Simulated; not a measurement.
# Ge2O8Cd2Li4, PBE: a self-consistent calculation at fixed positions

Program: an electronic-structure code (development build), plane waves with its own PAW datasets. The cell is strained, with displaced atoms. It was generated, and needn't be a real material.

## Input

Lengths are in Å, energies in eV and positions fractional. Keys for the starting density, mixing and convergence are left out.

```yaml
crystal:
  lattice:
    - [6.578532, 0.033377, -0.018629]
    - [0.027496, 5.387572, -0.000437]
    - [-0.014393, -0.00041, 5.124055]
  atoms:
    - { symbol: Ge, position: [0.500883, 0.183938, 0.996222] }
    - { symbol: Ge, position: [0.999652, 0.809849, 0.497493] }
    - { symbol: O, position: [0.493963, 0.191831, 0.38214] }
    - { symbol: O, position: [0.997281, 0.809717, 0.881337] }
    - { symbol: O, position: [0.294632, 0.345535, 0.899897] }
    - { symbol: O, position: [0.220732, 0.654659, 0.403295] }
    - { symbol: O, position: [0.708479, 0.351869, 0.890817] }
    - { symbol: O, position: [0.785741, 0.660055, 0.389384] }
    - { symbol: Cd, position: [0.993553, 0.179887, 0.999635] }
    - { symbol: Cd, position: [0.496962, 0.822451, 0.498357] }
    - { symbol: Li, position: [0.266365, 0.330442, 0.514553] }
    - { symbol: Li, position: [0.239107, 0.665067, 0.01045] }
    - { symbol: Li, position: [0.744102, 0.332156, 0.509456] }
    - { symbol: Li, position: [0.761175, 0.669143, 0.005287] }
    - { symbol: O, position: [0.996726, 0.160169, 0.449091] }
    - { symbol: O, position: [0.493332, 0.835897, 0.94284] }
kpoints:
  mp_grid: { grid: [3, 4, 4], shift: [0.5, 0.5, 0.0] }
magnetization:
  spin_polarized: false
scf:
  occupations: { method: fermi_dirac }
  lower_state_search: "off"
hamiltonian:
  pseudopotentials: { kind: paw }
  xc: pbe
basis:
  ecutwfc: 420
```

## Result

- Free energy: -30463.9835 eV per cell, -1903.9990 eV per atom (its zero depends on the PAW datasets)
- Energy extrapolated to zero smearing: -30463.9835 eV per cell
- Valence electrons: 128
- k-points at the start of the run: 24
- Spin: not polarised

Electrons near each atom are the smooth valence density's integral over a sphere (radii in Å: Ge 1.40, O 0.95, Cd 1.40, Li 1.40). The spheres may overlap, only waves up to 11 Å⁻¹ are summed, and the values aren't ionic charges.

| Atom | Electrons |
|---|---|
| Ge 1 | 14.60 |
| Ge 2 | 14.43 |
| O 3 | 5.70 |
| O 4 | 5.70 |
| O 5 | 5.82 |
| O 6 | 5.78 |
| O 7 | 5.78 |
| O 8 | 5.79 |
| Cd 9 | 18.86 |
| Cd 10 | 18.97 |
| Li 11 | 4.10 |
| Li 12 | 4.01 |
| Li 13 | 3.93 |
| Li 14 | 4.08 |
| O 15 | 5.64 |
| O 16 | 5.64 |

Long-wave Fourier components of the smooth valence density, as the integral over the cell of the density times exp(-iG·r), in electrons:

| h k l | d, Å | Re | Im |
|---|---|---|---|
| 1 0 0 | 6.578 | -0.78 | 0.22 |
| 0 1 0 | 5.387 | 16.6 | 0.33 |
| 0 0 1 | 5.124 | -0.12 | 0.37 |
| 1 1 0 | 4.189 | 0.72 | -2.79 |
| 1 -1 0 | 4.147 | -0.68 | 2.97 |
| 1 0 -1 | 4.053 | 4.26 | 0.65 |
| 1 0 1 | 4.031 | 4.24 | 1.36 |
| 0 1 -1 | 3.713 | -2.06 | -37.2 |
| 0 1 1 | 3.713 | 1.63 | -37.6 |
| 2 0 0 | 3.289 | 42.4 | 3.55 |
| 1 1 -1 | 3.249 | 4.47 | -2.47 |
| 1 1 1 | 3.237 | 4.12 | 2.80 |
| 1 -1 -1 | 3.229 | 3.67 | -1.84 |
| 1 -1 1 | 3.218 | 4.49 | 1.78 |

This state isn't known to be the ground state.
